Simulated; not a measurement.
# Si4Ir4Nd2, PBE: a self-consistent calculation at fixed positions

Program: an electronic-structure code (development build), plane waves with its own PAW datasets. The cell is strained, with displaced atoms. It was generated, and needn't be a real material.

## Input

Lengths are in Å, energies in eV and positions fractional. Keys for the starting density, mixing and convergence are left out.

```yaml
crystal:
  lattice:
    - [-0.030306, 8.20499, -0.007098]
    - [4.084586, -0.015153, 0.003505]
    - [2.030377, 2.048065, -5.073279]
  atoms:
    - { symbol: Si, position: [0.198234, 0.389879, 0.242255] }
    - { symbol: Si, position: [0.674213, 0.363468, 0.25865] }
    - { symbol: Si, position: [0.341273, 0.631482, 0.703303] }
    - { symbol: Si, position: [0.847499, 0.67344, 0.752994] }
    - { symbol: Ir, position: [0.386076, 0.336027, 0.451226] }
    - { symbol: Ir, position: [0.89023, 0.265325, 0.479097] }
    - { symbol: Ir, position: [0.143574, 0.780844, 0.520488] }
    - { symbol: Ir, position: [0.599223, 0.740882, 0.522503] }
    - { symbol: Nd, position: [0.00164, 0.977608, 0.986202] }
    - { symbol: Nd, position: [0.502634, 0.022247, 0.979955] }
kpoints:
  mp_grid: { grid: [3, 5, 4], shift: [0.0, 0.5, 0.5] }
magnetization:
  spin_polarized: false
scf:
  occupations: { method: fermi_dirac }
  lower_state_search: "off"
hamiltonian:
  pseudopotentials: { kind: paw }
  xc: pbe
basis:
  ecutwfc: 420
```

## Result

- Free energy: -64949.7731 eV per cell, -6494.9773 eV per atom (its zero depends on the PAW datasets)
- Energy extrapolated to zero smearing: -64949.1965 eV per cell
- Valence electrons: 112
- k-points at the start of the run: 30
- Spin: not polarised

Electrons near each atom are the smooth valence density's integral over a sphere (radii in Å: Si 1.40, Ir 1.40, Nd 1.40). The spheres may overlap, only waves up to 11 Å⁻¹ are summed, and the values aren't ionic charges.

| Atom | Electrons |
|---|---|
| Si 1 | 4.06 |
| Si 2 | 4.06 |
| Si 3 | 5.30 |
| Si 4 | 3.92 |
| Ir 5 | 16.64 |
| Ir 6 | 16.14 |
| Ir 7 | 16.42 |
| Ir 8 | 16.49 |
| Nd 9 | 11.60 |
| Nd 10 | 11.58 |

Long-wave Fourier components of the smooth valence density, as the integral over the cell of the density times exp(-iG·r), in electrons:

| h k l | d, Å | Re | Im |
|---|---|---|---|
| 1 0 0 | 7.602 | -3.08 | -3.62 |
| 1 0 1 | 5.224 | 1.08 | 4.67 |
| 0 0 1 | 5.073 | -34.8 | -0.15 |
| 2 0 1 | 3.806 | 14.5 | 1.33 |
| 2 0 0 | 3.801 | 18.2 | 1.02 |
| 0 1 0 | 3.791 | 6.24 | 2.02 |
| 0 1 1 | 3.787 | 9.03 | 2.35 |
| 1 0 -1 | 3.635 | 3.36 | 1.55 |
| 1 -1 0 | 3.610 | 2.92 | 2.88 |
| 1 1 1 | 3.588 | -6.64 | 5.07 |
| 1 -1 -1 | 3.221 | -1.82 | -4.81 |
| 1 1 0 | 3.210 | 8.14 | 0.38 |
| 2 -1 0 | 2.905 | -21.3 | -5.87 |
| 2 1 1 | 2.884 | -20.2 | 7.99 |

This state isn't known to be the ground state. Spin polarisation was switched off, and a magnetic state may lie much lower.
